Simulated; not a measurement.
# Ag2Al2S4, r2SCAN: a self-consistent calculation at fixed positions

Program: an electronic-structure code (development build), plane waves with its own PAW datasets. The cell is strained, with displaced atoms. It was generated, and needn't be a real material.

## Input

Lengths are in Å, energies in eV and positions fractional. Keys for the starting density, mixing and convergence are left out.

```yaml
crystal:
  lattice:
    - [-0.015325, 5.757614, 0.033608]
    - [5.780956, -0.015325, -0.012164]
    - [2.893773, 2.840871, -5.30512]
  atoms:
    - { symbol: Ag, position: [0.03965, 0.044023, 0.912097] }
    - { symbol: Ag, position: [0.769128, 0.259731, 0.499473] }
    - { symbol: Al, position: [0.496295, 0.494414, 0.988368] }
    - { symbol: Al, position: [0.262656, 0.759007, 0.471195] }
    - { symbol: S, position: [0.385201, 0.441396, 0.718999] }
    - { symbol: S, position: [0.609586, 0.17344, 0.277234] }
    - { symbol: S, position: [0.850273, 0.863401, 0.726938] }
    - { symbol: S, position: [0.102643, 0.615465, 0.314204] }
kpoints:
  mp_grid: { grid: [4, 4, 4], shift: [0.0, 0.0, 0.0] }
magnetization:
  spin_polarized: false
scf:
  occupations: { method: fermi_dirac }
  lower_state_search: "off"
hamiltonian:
  pseudopotentials: { kind: paw }
  xc: r2scan
basis:
  ecutwfc: 500
```

## Result

- Free energy: -19916.7051 eV per cell, -2489.5881 eV per atom (its zero depends on the PAW datasets)
- Energy extrapolated to zero smearing: -19916.7051 eV per cell
- Valence electrons: 68
- k-points at the start of the run: 36
- Spin: not polarised

Electrons near each atom are the smooth valence density's integral over a sphere (radii in Å: Ag 1.40, Al 1.40, S 1.32). The spheres may overlap, only waves up to 11 Å⁻¹ are summed, and the values aren't ionic charges.

| Atom | Electrons |
|---|---|
| Ag 1 | 17.99 |
| Ag 2 | 18.44 |
| Al 3 | 2.03 |
| Al 4 | 2.38 |
| S 5 | 5.53 |
| S 6 | 5.45 |
| S 7 | 5.51 |
| S 8 | 5.57 |

Long-wave Fourier components of the smooth valence density, as the integral over the cell of the density times exp(-iG·r), in electrons:

| h k l | d, Å | Re | Im |
|---|---|---|---|
| 0 0 1 | 5.316 | -6.65 | 8.69 |
| 0 1 1 | 5.087 | 13.6 | 18.1 |
| 1 0 0 | 5.087 | 15.5 | 11.4 |
| 0 1 0 | 5.070 | 10.6 | -18.3 |
| 1 0 1 | 5.038 | 11.0 | -9.75 |
| 1 -1 0 | 4.090 | 0.10 | 1.14 |
| 1 1 1 | 4.069 | 0.42 | 0.49 |
| 1 -1 -1 | 3.259 | 29.4 | -19.0 |
| 1 1 0 | 3.239 | 26.4 | 2.39 |
| 1 -1 1 | 3.224 | 23.4 | 17.8 |
| 1 1 2 | 3.223 | 23.1 | -5.37 |
| 1 0 -1 | 3.034 | 6.92 | -20.5 |
| 0 1 2 | 3.027 | 7.94 | -3.68 |
| 0 1 -1 | 3.016 | 11.5 | 2.61 |

This state isn't known to be the ground state.
